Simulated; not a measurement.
# Bi2Pd2Ce2, r2SCAN: a self-consistent calculation at fixed positions

Program: an electronic-structure code (development build), plane waves with its own PAW datasets. The cell is a known structure type with other elements put in, at an estimated volume. It was generated, and needn't be a real material.

## Input

Lengths are in Å, energies in eV and positions fractional. Keys for the starting density, mixing and convergence are left out.

```yaml
crystal:
  lattice:
    - [4.721387, 0.0, 0.0]
    - [-2.360693, 4.088845, 0.0]
    - [0.0, 0.0, 7.879304]
  atoms:
    - { symbol: Bi, position: [0.3333, 0.6667, 0.25] }
    - { symbol: Bi, position: [0.6666, 0.3333, 0.75] }
    - { symbol: Pd, position: [0.3333, 0.6667, 0.75] }
    - { symbol: Pd, position: [0.6666, 0.3333, 0.25] }
    - { symbol: Ce, position: [0.0, 0.0, 0.0] }
    - { symbol: Ce, position: [0.0, 0.0, 0.5] }
kpoints:
  mp_grid: { grid: [5, 5, 3], shift: [0.0, 0.0, 0.5] }
magnetization:
  spin_polarized: false
scf:
  occupations: { method: fermi_dirac }
  lower_state_search: standard
hamiltonian:
  pseudopotentials: { kind: paw }
  xc: r2scan
basis:
  ecutwfc: 500
```

## Result

- Free energy: -51977.8954 eV per cell, -8662.9826 eV per atom (its zero depends on the PAW datasets)
- Energy extrapolated to zero smearing: -51977.6270 eV per cell
- Valence electrons: 90
- k-points at the start of the run: 18
- Spin: not polarised

Electrons near each atom are the smooth valence density's integral over a sphere (radii in Å: Bi 1.40, Pd 1.40, Ce 1.40). The spheres may overlap, only waves up to 11 Å⁻¹ are summed, and the values aren't ionic charges.

| Atom | Electrons |
|---|---|
| Bi 1 | 13.09 |
| Bi 2 | 13.09 |
| Pd 3 | 17.38 |
| Pd 4 | 17.38 |
| Ce 5 | 9.25 |
| Ce 6 | 9.25 |

Long-wave Fourier components of the smooth valence density, as its integral over the cell times exp(-iG·r), in electrons:

| h k l | d, Å | Re | Im |
|---|---|---|---|
| 0 1 0 | 4.089 | -11.0 | 0.00 |
| 1 0 0 | 4.089 | -11.0 | -0.01 |
| 1 -1 0 | 4.089 | -11.0 | -0.01 |
| 0 0 2 | 3.940 | -34.9 | 0.00 |
| 0 1 1 | 3.629 | -6.60 | 0.00 |
| 0 1 -1 | 3.629 | 6.60 | 0.00 |
| 1 0 1 | 3.629 | 6.60 | 0.00 |
| 1 0 -1 | 3.629 | -6.60 | 0.00 |
| 1 -1 1 | 3.629 | -6.60 | 0.00 |
| 1 -1 -1 | 3.629 | 6.60 | 0.00 |
| 0 1 2 | 2.837 | 26.7 | 0.00 |
| 0 1 -2 | 2.837 | 26.7 | 0.00 |
| 1 0 2 | 2.837 | 26.7 | 0.01 |
| 1 0 -2 | 2.837 | 26.7 | 0.01 |

This state isn't known to be the ground state.
